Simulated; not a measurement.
# Rh4B4, HSE06: a self-consistent calculation at fixed positions

Program: an electronic-structure code (development build), plane waves with its own PAW datasets. The cell is a known structure type with other elements put in, at an estimated volume. It was generated, and needn't be a real material.

## Input

Lengths are in Å, energies in eV and positions fractional. Keys for the starting density, mixing and convergence are left out.

```yaml
crystal:
  lattice:
    - [4.080106, 0.0, 0.0]
    - [0.0, 4.06232, 0.0]
    - [1.928499, 0.0, 4.427119]
  atoms:
    - { symbol: Rh, position: [0.2, 0.8501, 0.1006] }
    - { symbol: Rh, position: [0.3, 0.3501, 0.3994] }
    - { symbol: Rh, position: [0.8, 0.1499, 0.8994] }
    - { symbol: Rh, position: [0.7, 0.6499, 0.6006] }
    - { symbol: B, position: [0.197, 0.862, 0.606] }
    - { symbol: B, position: [0.303, 0.362, 0.894] }
    - { symbol: B, position: [0.803, 0.138, 0.394] }
    - { symbol: B, position: [0.697, 0.638, 0.106] }
kpoints:
  mp_grid: { grid: [3, 3, 3], shift: [0, 0, 0] }
magnetization:
  spin_polarized: false
scf:
  occupations: { method: fermi_dirac }
hamiltonian:
  pseudopotentials: { kind: paw }
  xc: hse06
basis:
  ecutwfc: 420
```

## Result

The hybrid ran on the mesh above. Its free energy and density were then corrected to a 5×5×4 mesh, by adding the change that a PBE run showed between the two meshes.

- Free energy: -26242.3659 eV per cell, -3280.2957 eV per atom (its zero depends on the PAW datasets)
- Valence electrons: 80
- k-points at the start of the run: 10
- Spin: not polarised

Electrons near each atom are the smooth valence density's integral over a sphere (radii in Å: Rh 1.40, B 1.15). The spheres may overlap, only waves up to 11 Å⁻¹ are summed, and the values aren't ionic charges.

| Atom | Electrons |
|---|---|
| Rh 1 | 17.21 |
| Rh 2 | 17.21 |
| Rh 3 | 17.21 |
| Rh 4 | 17.21 |
| B 5 | 3.05 |
| B 6 | 3.05 |
| B 7 | 3.05 |
| B 8 | 3.05 |

Long-wave Fourier components of the smooth valence density, as its integral over the cell times exp(-iG·r), in electrons:

| h k l | d, Å | Re | Im |
|---|---|---|---|
| 1 0 1 | 3.670 | -13.2 | 0.00 |
| 0 1 1 | 2.993 | 17.6 | 0.00 |
| 0 1 -1 | 2.993 | 17.6 | 0.00 |
| 1 1 0 | 2.752 | 8.19 | 0.00 |
| 1 -1 0 | 2.752 | 8.19 | 0.00 |
| 1 1 1 | 2.723 | 27.0 | 0.00 |
| 1 -1 1 | 2.723 | -27.0 | 0.00 |
| 1 0 -1 | 2.420 | 25.2 | 0.00 |
| 0 0 2 | 2.214 | 9.86 | 0.00 |
| 1 1 -1 | 2.079 | 12.5 | 0.00 |
| 1 -1 -1 | 2.079 | -12.5 | 0.00 |
| 1 1 2 | 2.043 | -14.2 | 0.00 |
| 1 -1 2 | 2.043 | -14.2 | 0.00 |
| 0 2 0 | 2.031 | -8.58 | 0.00 |

This state isn't known to be the ground state.
